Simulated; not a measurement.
# Ca2As4, r2SCAN: a self-consistent calculation at fixed positions

Program: an electronic-structure code (development build), plane waves with its own PAW datasets. The cell is a known structure type with other elements put in, then strained and with its atoms displaced. It was generated, and needn't be a real material.

## Input

Lengths are in Å, energies in eV and positions fractional. Keys for the starting density, mixing and convergence are left out.

```yaml
crystal:
  lattice:
    - [5.654442, 0.029309, 0.024839]
    - [0.033525, 6.481274, 0.014802]
    - [0.013828, 0.007204, 3.187671]
  atoms:
    - { symbol: Ca, position: [0.002912, 0.995028, 0.987693] }
    - { symbol: Ca, position: [0.484995, 0.497315, 0.503991] }
    - { symbol: As, position: [0.167505, 0.36905, 0.964028] }
    - { symbol: As, position: [0.827632, 0.633007, 0.991951] }
    - { symbol: As, position: [0.665256, 0.117527, 0.508329] }
    - { symbol: As, position: [0.321573, 0.850914, 0.481873] }
kpoints:
  mp_grid: { grid: [3, 3, 6], shift: [0.5, 0.0, 0.0] }
magnetization:
  spin_polarized: false
scf:
  occupations: { method: methfessel_paxton, width: 0.0192 }
  lower_state_search: "off"
hamiltonian:
  pseudopotentials: { kind: paw }
  xc: r2scan
basis:
  ecutwfc: 500
```

## Result

- Free energy: -23099.4996 eV per cell, -3849.9166 eV per atom (its zero depends on the PAW datasets)
- Energy extrapolated to zero smearing: -23099.4995 eV per cell
- Valence electrons: 80
- k-points at the start of the run: 28
- Spin: not polarised

Electrons near each atom are the smooth valence density's integral over a sphere (radii in Å: Ca 1.40, As 1.40). The spheres may overlap, only waves up to 11 Å⁻¹ are summed, and the values aren't ionic charges.

| Atom | Electrons |
|---|---|
| Ca 1 | 9.10 |
| Ca 2 | 9.11 |
| As 3 | 14.18 |
| As 4 | 14.11 |
| As 5 | 14.09 |
| As 6 | 14.18 |

Long-wave Fourier components of the smooth valence density, as its integral over the cell times exp(-iG·r), in electrons:

| h k l | d, Å | Re | Im |
|---|---|---|---|
| 0 1 0 | 6.481 | -0.26 | 2.05 |
| 1 0 0 | 5.654 | 0.32 | -1.25 |
| 1 1 0 | 4.282 | -0.90 | 1.84 |
| 1 -1 0 | 4.239 | -1.21 | 1.73 |
| 0 2 0 | 3.240 | 8.00 | 0.20 |
| 0 0 1 | 3.188 | -0.22 | 2.85 |
| 0 1 1 | 2.865 | -12.7 | -2.56 |
| 0 1 -1 | 2.855 | -17.6 | 1.07 |
| 2 0 0 | 2.827 | -10.4 | -0.37 |
| 1 2 0 | 2.824 | 33.5 | 3.88 |
| 1 -2 0 | 2.799 | -33.2 | 1.20 |
| 1 0 1 | 2.787 | 28.7 | 2.87 |
| 1 0 -1 | 2.766 | 28.5 | -0.70 |
| 2 1 0 | 2.601 | -22.4 | -4.40 |

This state isn't known to be the ground state.
